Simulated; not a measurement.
# O8Al4Ca2, PBE: a self-consistent calculation at fixed positions

Program: an electronic-structure code (development build), plane waves with its own PAW datasets. The cell is strained, with displaced atoms. It was generated, and needn't be a real material.

## Input

Lengths are in Å, energies in eV and positions fractional. Keys for the starting density, mixing and convergence are left out.

```yaml
crystal:
  lattice:
    - [5.455645, -0.085557, -0.052858]
    - [-0.057942, 3.741649, -0.019347]
    - [-1.430549, -0.014168, 6.896595]
  atoms:
    - { symbol: O, position: [0.64465, 0.272514, 0.068625] }
    - { symbol: O, position: [0.377336, 0.711152, 0.941499] }
    - { symbol: O, position: [0.124912, 0.243561, 0.064153] }
    - { symbol: O, position: [0.852709, 0.802398, 0.950413] }
    - { symbol: Al, position: [0.333707, 0.21669, 0.886926] }
    - { symbol: Al, position: [0.654501, 0.795512, 0.095772] }
    - { symbol: Ca, position: [0.712256, 0.264343, 0.462558] }
    - { symbol: Ca, position: [0.312196, 0.695186, 0.611558] }
    - { symbol: O, position: [0.566745, 0.228792, 0.733078] }
    - { symbol: O, position: [0.437608, 0.724157, 0.29829] }
    - { symbol: O, position: [0.059032, 0.280996, 0.659128] }
    - { symbol: O, position: [0.922281, 0.721704, 0.285881] }
    - { symbol: Al, position: [0.854499, 0.233476, 0.878933] }
    - { symbol: Al, position: [0.142335, 0.735255, 0.129844] }
kpoints:
  mp_grid: { grid: [4, 5, 3], shift: [0.5, 0.0, 0.5] }
magnetization:
  spin_polarized: false
scf:
  occupations: { method: fermi_dirac }
  lower_state_search: "off"
hamiltonian:
  pseudopotentials: { kind: paw }
  xc: pbe
basis:
  ecutwfc: 420
```

## Result

- Free energy: -10339.9250 eV per cell, -738.5661 eV per atom (its zero depends on the PAW datasets)
- Energy extrapolated to zero smearing: -10339.9250 eV per cell
- Valence electrons: 80
- k-points at the start of the run: 30
- Spin: not polarised

Electrons near each atom are the smooth valence density's integral over a sphere (radii in Å: O 0.95, Al 1.40, Ca 1.40). The spheres may overlap, only waves up to 11 Å⁻¹ are summed, and the values aren't ionic charges.

| Atom | Electrons |
|---|---|
| O 1 | 5.97 |
| O 2 | 6.00 |
| O 3 | 5.98 |
| O 4 | 6.10 |
| Al 5 | 4.23 |
| Al 6 | 5.69 |
| Ca 7 | 8.73 |
| Ca 8 | 8.81 |
| O 9 | 5.95 |
| O 10 | 5.78 |
| O 11 | 5.78 |
| O 12 | 5.84 |
| Al 13 | 5.04 |
| Al 14 | 4.40 |

Long-wave Fourier components of the smooth valence density, as its integral over the cell times exp(-iG·r), in electrons:

| h k l | d, Å | Re | Im |
|---|---|---|---|
| 0 0 1 | 6.882 | 6.02 | 2.05 |
| 1 0 0 | 5.329 | -4.83 | 2.19 |
| 1 0 -1 | 4.729 | -4.33 | 2.87 |
| 1 0 1 | 3.837 | 7.56 | -2.09 |
| 0 1 0 | 3.740 | -4.49 | -0.73 |
| 0 0 2 | 3.441 | 5.83 | -4.84 |
| 0 1 -1 | 3.301 | -4.39 | 1.43 |
| 0 1 1 | 3.271 | 10.8 | 2.59 |
| 1 0 -2 | 3.220 | 9.44 | 6.48 |
| 1 -1 0 | 3.110 | -8.98 | 5.28 |
| 1 1 0 | 3.015 | 11.8 | 1.35 |
| 1 -1 -1 | 2.965 | 14.4 | 1.78 |
| 1 1 -1 | 2.903 | -5.37 | -0.38 |
| 1 -1 1 | 2.719 | 6.09 | -3.85 |

This state isn't known to be the ground state.
